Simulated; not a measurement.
# CdAgCs2Cl6, PBEsol: a self-consistent calculation at fixed positions

Program: an electronic-structure code (development build), plane waves with its own PAW datasets. The cell is a known structure type with other elements put in, at an estimated volume. It was generated, and needn't be a real material.

## Input

Lengths are in Å, energies in eV and positions fractional. Keys for the starting density, mixing and convergence are left out.

```yaml
crystal:
  lattice:
    - [0.0, 7.396373, 0.0]
    - [7.396373, 0.0, 0.0]
    - [3.698186, 3.698186, -5.517213]
  atoms:
    - { symbol: Cd, position: [0.0, 0.0, 0.0] }
    - { symbol: Ag, position: [0.5, 0.5, 0.0] }
    - { symbol: Cs, position: [0.75, 0.25, 0.5] }
    - { symbol: Cs, position: [0.25, 0.75, 0.5] }
    - { symbol: Cl, position: [0.285, 0.285, 0.43] }
    - { symbol: Cl, position: [0.715, 0.715, 0.57] }
    - { symbol: Cl, position: [0.22, 0.22, 0.0] }
    - { symbol: Cl, position: [0.22, 0.78, 0.0] }
    - { symbol: Cl, position: [0.78, 0.78, 0.0] }
    - { symbol: Cl, position: [0.78, 0.22, 0.0] }
kpoints:
  mp_grid: { grid: [3, 3, 3], shift: [0.0, 0.0, 0.0] }
magnetization:
  spin_polarized: false
scf:
  occupations: { method: fermi_dirac, width: 0.0535 }
  lower_state_search: "off"
hamiltonian:
  pseudopotentials: { kind: paw }
  xc: pbesol
basis:
  ecutwfc: 420
```

## Result

- Free energy: -33254.4124 eV per cell, -3325.4412 eV per atom (its zero depends on the PAW datasets)
- Energy extrapolated to zero smearing: -33254.4031 eV per cell
- Valence electrons: 99
- k-points at the start of the run: 6
- Spin: not polarised

Electrons near each atom are the smooth valence density's integral over a sphere (radii in Å: Cd 1.40, Ag 1.40, Cs 1.40, Cl 1.28). The spheres may overlap, only waves up to 11 Å⁻¹ are summed, and the values aren't ionic charges.

| Atom | Electrons |
|---|---|
| Cd 1 | 19.09 |
| Ag 2 | 17.95 |
| Cs 3 | 6.67 |
| Cs 4 | 6.67 |
| Cl 5 | 6.20 |
| Cl 6 | 6.20 |
| Cl 7 | 6.23 |
| Cl 8 | 6.23 |
| Cl 9 | 6.23 |
| Cl 10 | 6.23 |

Long-wave Fourier components of the smooth valence density, as its integral over the cell times exp(-iG·r), in electrons:

| h k l | d, Å | Re | Im |
|---|---|---|---|
| 0 1 0 | 6.144 | 2.71 | 0.00 |
| 0 1 1 | 6.144 | 2.71 | 0.00 |
| 1 0 0 | 6.144 | 2.71 | 0.00 |
| 1 0 1 | 6.144 | 2.71 | 0.00 |
| 0 0 1 | 5.517 | 34.0 | 0.00 |
| 1 1 1 | 5.230 | 33.5 | 0.00 |
| 1 -1 0 | 5.230 | 33.5 | 0.00 |
| 1 1 0 | 3.796 | 30.7 | 0.00 |
| 1 1 2 | 3.796 | 30.7 | 0.00 |
| 1 -1 1 | 3.796 | 30.7 | 0.00 |
| 1 -1 -1 | 3.796 | 30.7 | 0.00 |
| 0 2 1 | 3.698 | 30.0 | 0.00 |
| 2 0 1 | 3.698 | 30.0 | 0.00 |
| 0 1 2 | 3.293 | 8.74 | 0.00 |

This state isn't known to be the ground state.
